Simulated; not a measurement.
# I4, PBE: a self-consistent calculation at fixed positions

Program: an electronic-structure code (development build), plane waves with its own PAW datasets. The cell is strained, with displaced atoms. It was generated, and needn't be a real material.

## Input

Lengths are in Å, energies in eV and positions fractional. Keys for the starting density, mixing and convergence are left out.

```yaml
crystal:
  lattice:
    - [3.639024, 2.405167, -0.000132]
    - [3.639743, -2.406253, -0.000541]
    - [0.000908, -0.000833, -9.819748]
  atoms:
    - { symbol: I, position: [0.098458, 0.870859, 0.882602] }
    - { symbol: I, position: [0.352757, 0.634787, 0.376162] }
    - { symbol: I, position: [0.793559, 0.151316, 0.132988] }
    - { symbol: I, position: [0.661497, 0.315183, 0.615783] }
kpoints:
  mp_grid: { grid: [5, 5, 2], shift: [0.0, 0.0, 0.0] }
magnetization:
  spin_polarized: false
scf:
  occupations: { method: fermi_dirac }
  lower_state_search: "off"
hamiltonian:
  pseudopotentials: { kind: paw }
  xc: pbe
basis:
  ecutwfc: 420
```

## Result

- Free energy: -30051.5108 eV per cell, -7512.8777 eV per atom (its zero depends on the PAW datasets)
- Energy extrapolated to zero smearing: -30051.5091 eV per cell
- Valence electrons: 68
- k-points at the start of the run: 26
- Spin: not polarised

Electrons near each atom are the smooth valence density's integral over a sphere (radii in Å: I 1.40). The spheres may overlap, only waves up to 11 Å⁻¹ are summed, and the values aren't ionic charges.

| Atom | Electrons |
|---|---|
| I 1 | 14.97 |
| I 2 | 14.97 |
| I 3 | 14.96 |
| I 4 | 14.97 |

Long-wave Fourier components of the smooth valence density, as its integral over the cell times exp(-iG·r), in electrons:

| h k l | d, Å | Re | Im |
|---|---|---|---|
| 0 0 1 | 9.820 | -0.77 | -1.68 |
| 0 0 2 | 4.910 | 1.75 | 0.09 |
| 0 1 0 | 4.014 | 2.55 | -3.18 |
| 1 0 0 | 4.013 | -0.55 | 5.37 |
| 0 1 1 | 3.716 | 20.1 | 4.40 |
| 0 1 -1 | 3.716 | 19.1 | -1.04 |
| 1 0 -1 | 3.715 | 19.1 | -3.15 |
| 1 0 1 | 3.715 | 18.6 | 6.67 |
| 1 1 0 | 3.639 | 45.1 | 8.71 |
| 1 1 1 | 3.413 | -0.12 | 1.38 |
| 1 1 -1 | 3.412 | -1.89 | 3.13 |
| 0 0 3 | 3.273 | -1.53 | 3.34 |
| 0 1 2 | 3.108 | -33.6 | -1.06 |
| 0 1 -2 | 3.107 | 32.7 | 2.21 |

This state isn't known to be the ground state.
